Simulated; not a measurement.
# Tl2Ga2Se4, r2SCAN: a self-consistent calculation at fixed positions

Program: an electronic-structure code (development build), plane waves with its own PAW datasets. The cell is strained, with displaced atoms. It was generated, and needn't be a real material.

## Input

Lengths are in Å, energies in eV and positions fractional. Keys for the starting density, mixing and convergence are left out.

```yaml
crystal:
  lattice:
    - [0.080504, 0.055476, 6.335128]
    - [4.043788, -3.956863, 3.183268]
    - [4.003386, 3.996966, -3.08224]
  atoms:
    - { symbol: Tl, position: [0.251564, 0.014931, 0.999156] }
    - { symbol: Tl, position: [0.75549, 0.000603, 0.002519] }
    - { symbol: Ga, position: [0.738344, 0.493035, 0.492123] }
    - { symbol: Ga, position: [0.227713, 0.520149, 0.484276] }
    - { symbol: Se, position: [0.666409, 0.499635, 0.807864] }
    - { symbol: Se, position: [0.148707, 0.185006, 0.476725] }
    - { symbol: Se, position: [0.334236, 0.523455, 0.195397] }
    - { symbol: Se, position: [0.865829, 0.797497, 0.511249] }
kpoints:
  mp_grid: { grid: [4, 3, 3], shift: [0.5, 0.0, 0.5] }
magnetization:
  spin_polarized: false
scf:
  occupations: { method: fermi_dirac }
  lower_state_search: "off"
hamiltonian:
  pseudopotentials: { kind: paw }
  xc: r2scan
basis:
  ecutwfc: 500
```

## Result

- Free energy: -52414.9030 eV per cell, -6551.8629 eV per atom (its zero depends on the PAW datasets)
- Energy extrapolated to zero smearing: -52414.9029 eV per cell
- Valence electrons: 116
- k-points at the start of the run: 18
- Spin: not polarised

Electrons near each atom are the smooth valence density's integral over a sphere (radii in Å: Tl 1.40, Ga 1.40, Se 1.40). The spheres may overlap, only waves up to 11 Å⁻¹ are summed, and the values aren't ionic charges.

| Atom | Electrons |
|---|---|
| Tl 1 | 11.15 |
| Tl 2 | 11.15 |
| Ga 3 | 12.36 |
| Ga 4 | 12.46 |
| Se 5 | 15.14 |
| Se 6 | 15.10 |
| Se 7 | 15.21 |
| Se 8 | 15.25 |

Long-wave Fourier components of the smooth valence density, as its integral over the cell times exp(-iG·r), in electrons:

| h k l | d, Å | Re | Im |
|---|---|---|---|
| 0 0 1 | 5.703 | -20.1 | -2.94 |
| 0 1 0 | 5.648 | -20.1 | 2.49 |
| 1 1 0 | 5.038 | 1.98 | -1.20 |
| 1 0 0 | 5.010 | 4.47 | -0.69 |
| 1 1 -1 | 4.926 | -1.89 | 0.61 |
| 1 0 -1 | 4.916 | 2.45 | 1.40 |
| 0 1 1 | 4.022 | 19.9 | -0.78 |
| 0 1 -1 | 4.004 | 21.2 | -2.56 |
| 1 1 1 | 3.177 | 30.4 | -1.48 |
| 2 1 -1 | 3.167 | 12.3 | -3.74 |
| 1 0 1 | 3.165 | -39.1 | 0.18 |
| 1 2 0 | 3.137 | -39.6 | 0.70 |
| 1 -1 0 | 3.116 | 29.5 | -1.74 |
| 1 2 -1 | 3.105 | 34.5 | -1.03 |

This state isn't known to be the ground state.
